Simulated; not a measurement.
# Ge4Ca2Be4, r2SCAN: a self-consistent calculation at fixed positions

Program: an electronic-structure code (development build), plane waves with its own PAW datasets. The cell is strained, with displaced atoms. It was generated, and needn't be a real material.

## Input

Lengths are in Å, energies in eV and positions fractional. Keys for the starting density, mixing and convergence are left out.

```yaml
crystal:
  lattice:
    - [4.103784, 0.002024, 0.004523]
    - [0.002024, 4.100612, 0.005164]
    - [0.01116, 0.012744, 10.120613]
  atoms:
    - { symbol: Ge, position: [0.227072, 0.254187, 0.37136] }
    - { symbol: Ge, position: [0.756342, 0.758287, 0.636659] }
    - { symbol: Ca, position: [0.253882, 0.254582, 0.741347] }
    - { symbol: Ca, position: [0.750166, 0.768853, 0.246911] }
    - { symbol: Be, position: [0.266644, 0.245428, 0.106667] }
    - { symbol: Be, position: [0.753309, 0.728829, 0.891856] }
    - { symbol: Ge, position: [0.753624, 0.24868, 0.001538] }
    - { symbol: Ge, position: [0.243736, 0.748735, 0.005616] }
    - { symbol: Be, position: [0.760423, 0.226482, 0.499081] }
    - { symbol: Be, position: [0.221793, 0.754811, 0.499634] }
kpoints:
  mp_grid: { grid: [5, 5, 2], shift: [0.0, 0.0, 0.0] }
magnetization:
  spin_polarized: false
scf:
  occupations: { method: fermi_dirac, width: 0.0363 }
  lower_state_search: "off"
hamiltonian:
  pseudopotentials: { kind: paw }
  xc: r2scan
basis:
  ecutwfc: 500
```

## Result

- Free energy: -21230.5218 eV per cell, -2123.0522 eV per atom (its zero depends on the PAW datasets)
- Energy extrapolated to zero smearing: -21230.5147 eV per cell
- Valence electrons: 84
- k-points at the start of the run: 26
- Spin: not polarised

Electrons near each atom are the smooth valence density's integral over a sphere (radii in Å: Ge 1.40, Ca 1.40, Be 1.31). The spheres may overlap, only waves up to 11 Å⁻¹ are summed, and the values aren't ionic charges.

| Atom | Electrons |
|---|---|
| Ge 1 | 13.08 |
| Ge 2 | 13.07 |
| Ca 3 | 8.46 |
| Ca 4 | 8.47 |
| Be 5 | 2.03 |
| Be 6 | 1.98 |
| Ge 7 | 13.16 |
| Ge 8 | 13.16 |
| Be 9 | 1.75 |
| Be 10 | 1.75 |

Long-wave Fourier components of the smooth valence density, as its integral over the cell times exp(-iG·r), in electrons:

| h k l | d, Å | Re | Im |
|---|---|---|---|
| 0 0 1 | 10.121 | 7.68 | -0.16 |
| 0 0 2 | 5.060 | 9.41 | -2.10 |
| 1 0 0 | 4.104 | 2.78 | 0.12 |
| 0 1 0 | 4.101 | 0.99 | -0.07 |
| 1 0 1 | 3.806 | -5.38 | -0.09 |
| 0 1 1 | 3.804 | -4.36 | 0.43 |
| 1 0 -1 | 3.800 | 3.41 | 1.76 |
| 0 1 -1 | 3.797 | 3.58 | 1.33 |
| 0 0 3 | 3.373 | 35.7 | -2.60 |
| 1 0 2 | 3.191 | 18.5 | 0.11 |
| 0 1 2 | 3.190 | 18.3 | -1.94 |
| 1 0 -2 | 3.184 | -16.9 | -2.15 |
| 0 1 -2 | 3.182 | -19.3 | -0.12 |
| 1 1 0 | 2.902 | -10.6 | 1.11 |

This state isn't known to be the ground state.
